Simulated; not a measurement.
# Ba2Zn2P2F2, PBE: a self-consistent calculation at fixed positions

Program: an electronic-structure code (development build), plane waves with its own PAW datasets. The cell matches entry 7203812 of the Crystallography Open Database, at 1.034 times its volume per atom.

## Input

Lengths are in Å, energies in eV and positions fractional. Keys for the starting density, mixing and convergence are left out.

```yaml
crystal:
  lattice:
    - [4.202925, 0.0, 0.0]
    - [0.0, 4.202925, 0.0]
    - [0.0, 0.0, 9.563431]
  atoms:
    - { symbol: Ba, position: [0.25, 0.25, 0.33177] }
    - { symbol: Ba, position: [0.75, 0.75, 0.66823] }
    - { symbol: Zn, position: [0.25, 0.75, 0.0] }
    - { symbol: Zn, position: [0.75, 0.25, 0.0] }
    - { symbol: P, position: [0.75, 0.75, 0.1491] }
    - { symbol: P, position: [0.25, 0.25, 0.8509] }
    - { symbol: F, position: [0.25, 0.75, 0.5] }
    - { symbol: F, position: [0.75, 0.25, 0.5] }
kpoints:
  mp_grid: { grid: [4, 4, 2], shift: [0.0, 0.0, 0.0] }
magnetization:
  spin_polarized: false
scf:
  occupations: { method: gaussian, width: 0.0204 }
  lower_state_search: "off"
hamiltonian:
  pseudopotentials: { kind: paw }
  xc: pbe
basis:
  ecutwfc: 420
```

## Result

- Free energy: -21674.8340 eV per cell, -2709.3542 eV per atom (its zero depends on the PAW datasets)
- Energy extrapolated to zero smearing: -21674.8340 eV per cell
- Valence electrons: 68
- k-points at the start of the run: 12
- Spin: not polarised

Electrons near each atom are the smooth valence density's integral over a sphere (radii in Å: Ba 1.40, Zn 1.40, P 1.39, F 0.96). The spheres may overlap, only waves up to 11 Å⁻¹ are summed, and the values aren't ionic charges.

| Atom | Electrons |
|---|---|
| Ba 1 | 7.36 |
| Ba 2 | 7.36 |
| Zn 3 | 11.27 |
| Zn 4 | 11.27 |
| P 5 | 4.55 |
| P 6 | 4.55 |
| F 7 | 6.71 |
| F 8 | 6.71 |

Long-wave Fourier components of the smooth valence density, as its integral over the cell times exp(-iG·r), in electrons:

| h k l | d, Å | Re | Im |
|---|---|---|---|
| 0 0 1 | 9.563 | 6.02 | 0.00 |
| 0 0 2 | 4.782 | 24.7 | 0.00 |
| 0 1 1 | 3.848 | -4.10 | 0.00 |
| 0 1 -1 | 3.848 | 4.10 | 0.00 |
| 1 0 1 | 3.848 | -4.10 | 0.00 |
| 1 0 -1 | 3.848 | 4.10 | 0.00 |
| 0 0 3 | 3.188 | 9.67 | 0.00 |
| 0 1 2 | 3.157 | 10.3 | 0.00 |
| 0 1 -2 | 3.157 | -10.3 | 0.00 |
| 1 0 2 | 3.157 | 10.3 | 0.00 |
| 1 0 -2 | 3.157 | -10.3 | 0.00 |
| 1 1 0 | 2.972 | 17.4 | 0.00 |
| 1 -1 0 | 2.972 | -17.4 | 0.00 |
| 1 1 1 | 2.838 | 6.76 | 0.00 |

This state isn't known to be the ground state.
